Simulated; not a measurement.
# MnFe2Si, r2SCAN0: a self-consistent calculation at fixed positions

Program: an electronic-structure code (development build), plane waves with its own PAW datasets. The cell matches entry 1539791 of the Crystallography Open Database, at 1.032 times its volume per atom.

## Input

Lengths are in Å, energies in eV and positions fractional. Keys for the starting density, mixing and convergence are left out.

```yaml
crystal:
  lattice:
    - [0.0, 2.824391, 2.824391]
    - [2.824391, 0.0, 2.824391]
    - [2.824391, 2.824391, 0.0]
  atoms:
    - { symbol: Mn, position: [0.0, 0.0, 0.0], spin: 4.5 }
    - { symbol: Fe, position: [0.25, 0.25, 0.25], spin: 4.0 }
    - { symbol: Fe, position: [0.75, 0.75, 0.75], spin: 4.0 }
    - { symbol: Si, position: [0.5, 0.5, 0.5] }
kpoints:
  mp_grid: { grid: [6, 6, 6], shift: [0, 0, 0] }
magnetization:
  spin_polarized: true
scf:
  occupations: { method: gaussian, width: 0.0456 }
hamiltonian:
  pseudopotentials: { kind: paw }
  xc: r2scan0
basis:
  ecutwfc: 500
```

## Result

- Free energy: -13508.0819 eV per cell, -3377.0205 eV per atom (its zero depends on the PAW datasets)
- Energy extrapolated to zero smearing: -13508.0818 eV per cell
- Valence electrons: 51
- k-points at the start of the run: 16
- Spin: collinear
- Total spin moment of the cell: about 9.0 μB

Electrons near each atom are the smooth valence density's integral over a sphere (radii in Å: Mn 1.40, Fe 1.40, Si 1.40). The spheres may overlap, only waves up to 11 Å⁻¹ are summed, and the values aren't ionic charges. The spin moments are the program's own, from other spheres that don't overlap.

| Atom | Electrons | Spin moment, μB |
|---|---|---|
| Mn 1 | 14.96 | 3.64 |
| Fe 2 | 16.21 | 2.71 |
| Fe 3 | 16.12 | 2.98 |
| Si 4 | 3.94 | -0.13 |

Long-wave Fourier components of the smooth valence density, as its integral over the cell times exp(-iG·r), in electrons:

| h k l | d, Å | Re | Im |
|---|---|---|---|
| 0 1 0 | 3.261 | 9.61 | -0.05 |
| 1 0 0 | 3.261 | 9.61 | -0.05 |
| 0 0 1 | 3.261 | 9.61 | -0.05 |
| 1 1 1 | 3.261 | 9.61 | 0.05 |
| 0 1 1 | 2.824 | -11.2 | 0.00 |
| 1 0 1 | 2.824 | -11.2 | 0.00 |
| 1 1 0 | 2.824 | -11.2 | 0.00 |
| 0 1 -1 | 1.997 | 24.2 | 0.00 |
| 1 0 -1 | 1.997 | 24.2 | 0.00 |
| 1 1 2 | 1.997 | 24.2 | 0.00 |
| 1 2 1 | 1.997 | 24.2 | 0.00 |
| 1 -1 0 | 1.997 | 24.2 | 0.00 |
| 2 1 1 | 1.997 | 24.2 | 0.00 |
| 1 1 -1 | 1.703 | 6.48 | 0.18 |

This state isn't known to be the ground state.
